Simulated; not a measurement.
# Rh5Y, a composed functional: a self-consistent calculation at fixed positions

Program: an electronic-structure code (development build), plane waves with its own PAW datasets. The cell matches entry 1523668 of the Crystallography Open Database, at 1.001 times its volume per atom.

## Input

Lengths are in Å, energies in eV and positions fractional. Keys for the starting density, mixing and convergence are left out.

```yaml
crystal:
  lattice:
    - [5.14315844, 0.0, 0.0]
    - [-2.57157922, 4.45410926, 0.0]
    - [0.0, 0.0, 4.29580283]
  atoms:
    - { symbol: Rh, position: [0.3333, 0.6667, 0.0], spin: 1.0 }
    - { symbol: Rh, position: [0.6666, 0.3333, 0.0], spin: 1.0 }
    - { symbol: "Y", position: [0.0, 0.0, 0.0], spin: 0.0 }
    - { symbol: Rh, position: [0.5, 0.0, 0.5], spin: 1.0 }
    - { symbol: Rh, position: [0.5, 0.5, 0.5], spin: 1.0 }
    - { symbol: Rh, position: [0.0, 0.5, 0.5], spin: 1.0 }
kpoints:
  mp_grid: { grid: [4, 4, 4], shift: [0, 0, 0] }
magnetization:
  spin_polarized: true
scf:
  occupations: { method: gaussian, width: 0.0159 }
hamiltonian:
  pseudopotentials: { kind: paw }
  xc:
    exchange: pbe
    correlation: pbe
    exx: { coeff: 0.295, omega: 0.116 }
basis:
  ecutwfc: 420
```

## Result

- Free energy: -35878.8419 eV per cell, -5979.8070 eV per atom (its zero depends on the PAW datasets)
- Energy extrapolated to zero smearing: -35878.8417 eV per cell
- Valence electrons: 96
- k-points at the start of the run: 21
- Spin: collinear
- Total spin moment of the cell: about 0.2 μB

Electrons near each atom are the smooth valence density's integral over a sphere (radii in Å: Rh 1.40, Y 1.40). The spheres may overlap, only waves up to 11 Å⁻¹ are summed, and the values aren't ionic charges. The spin moments are the program's own, from other spheres that don't overlap.

| Atom | Electrons | Spin moment, μB |
|---|---|---|
| Rh 1 | 16.51 | 0.09 |
| Rh 2 | 16.51 | 0.09 |
| Y 3 | 8.76 | 0.01 |
| Rh 4 | 16.54 | 0.01 |
| Rh 5 | 16.54 | 0.01 |
| Rh 6 | 16.54 | 0.01 |

Long-wave Fourier components of the smooth valence density, as its integral over the cell times exp(-iG·r), in electrons:

| h k l | d, Å | Re | Im |
|---|---|---|---|
| 0 1 0 | 4.454 | -19.9 | 0.00 |
| 1 0 0 | 4.454 | -19.9 | 0.00 |
| 1 -1 0 | 4.454 | -19.9 | 0.00 |
| 0 0 1 | 4.296 | -6.00 | 0.00 |
| 0 1 1 | 3.092 | 5.30 | 0.00 |
| 0 1 -1 | 3.092 | 5.30 | 0.00 |
| 1 0 1 | 3.092 | 5.29 | 0.00 |
| 1 0 -1 | 3.092 | 5.29 | 0.00 |
| 1 -1 1 | 3.092 | 5.29 | 0.00 |
| 1 -1 -1 | 3.092 | 5.29 | 0.00 |
| 1 1 0 | 2.572 | 13.3 | 0.01 |
| 1 -2 0 | 2.572 | 13.3 | 0.01 |
| 2 -1 0 | 2.572 | 13.3 | 0.01 |
| 0 2 0 | 2.227 | 18.9 | 0.00 |

This state isn't known to be the ground state.
